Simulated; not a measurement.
# PdCsS2, r2SCAN: a self-consistent calculation at fixed positions

Program: an electronic-structure code (development build), plane waves with its own PAW datasets. The cell is a known structure type with other elements put in, then strained and with its atoms displaced. It was generated, and needn't be a real material.

## Input

Lengths are in Å, energies in eV and positions fractional. Keys for the starting density, mixing and convergence are left out.

```yaml
crystal:
  lattice:
    - [1.875541, 3.25553, -0.000598]
    - [-1.876078, 3.255841, -0.002535]
    - [0.003619, -0.00338, 7.019491]
  atoms:
    - { symbol: Pd, position: [0.025951, 0.951688, 0.997994] }
    - { symbol: Cs, position: [0.996594, 0.964417, 0.493078] }
    - { symbol: S, position: [0.367142, 0.305766, 0.256015] }
    - { symbol: S, position: [0.630745, 0.655209, 0.801851] }
kpoints:
  mp_grid: { grid: [6, 6, 3], shift: [0.5, 0.5, 0.5] }
magnetization:
  spin_polarized: false
scf:
  occupations: { method: fermi_dirac }
  lower_state_search: "off"
hamiltonian:
  pseudopotentials: { kind: paw }
  xc: r2scan
basis:
  ecutwfc: 500
```

## Result

- Free energy: -14482.3097 eV per cell, -3620.5774 eV per atom (its zero depends on the PAW datasets)
- Energy extrapolated to zero smearing: -14482.2443 eV per cell
- Valence electrons: 39
- k-points at the start of the run: 54
- Spin: not polarised

Electrons near each atom are the smooth valence density's integral over a sphere (radii in Å: Pd 1.40, Cs 1.40, S 1.32). The spheres may overlap, only waves up to 11 Å⁻¹ are summed, and the values aren't ionic charges.

| Atom | Electrons |
|---|---|
| Pd 1 | 17.01 |
| Cs 2 | 6.91 |
| S 3 | 5.34 |
| S 4 | 5.26 |

Long-wave Fourier components of the smooth valence density, as its integral over the cell times exp(-iG·r), in electrons:

| h k l | d, Å | Re | Im |
|---|---|---|---|
| 0 0 1 | 7.019 | 10.8 | -0.41 |
| 0 0 2 | 3.510 | 10.8 | 2.91 |
| 1 1 0 | 3.256 | 13.5 | 2.31 |
| 0 1 0 | 3.251 | 12.4 | 4.10 |
| 1 0 0 | 3.250 | 11.6 | -1.96 |
| 1 1 -1 | 2.955 | 3.79 | -0.68 |
| 1 1 1 | 2.952 | 13.0 | 0.74 |
| 0 1 -1 | 2.951 | 12.1 | 3.95 |
| 1 0 1 | 2.950 | 4.31 | -1.13 |
| 1 0 -1 | 2.949 | 11.6 | -1.39 |
| 0 1 1 | 2.948 | 3.29 | 3.15 |
| 1 1 -2 | 2.388 | 11.2 | 1.43 |
| 0 1 -2 | 2.387 | 12.3 | 3.77 |
| 1 1 2 | 2.386 | 12.3 | 1.60 |

This state isn't known to be the ground state.
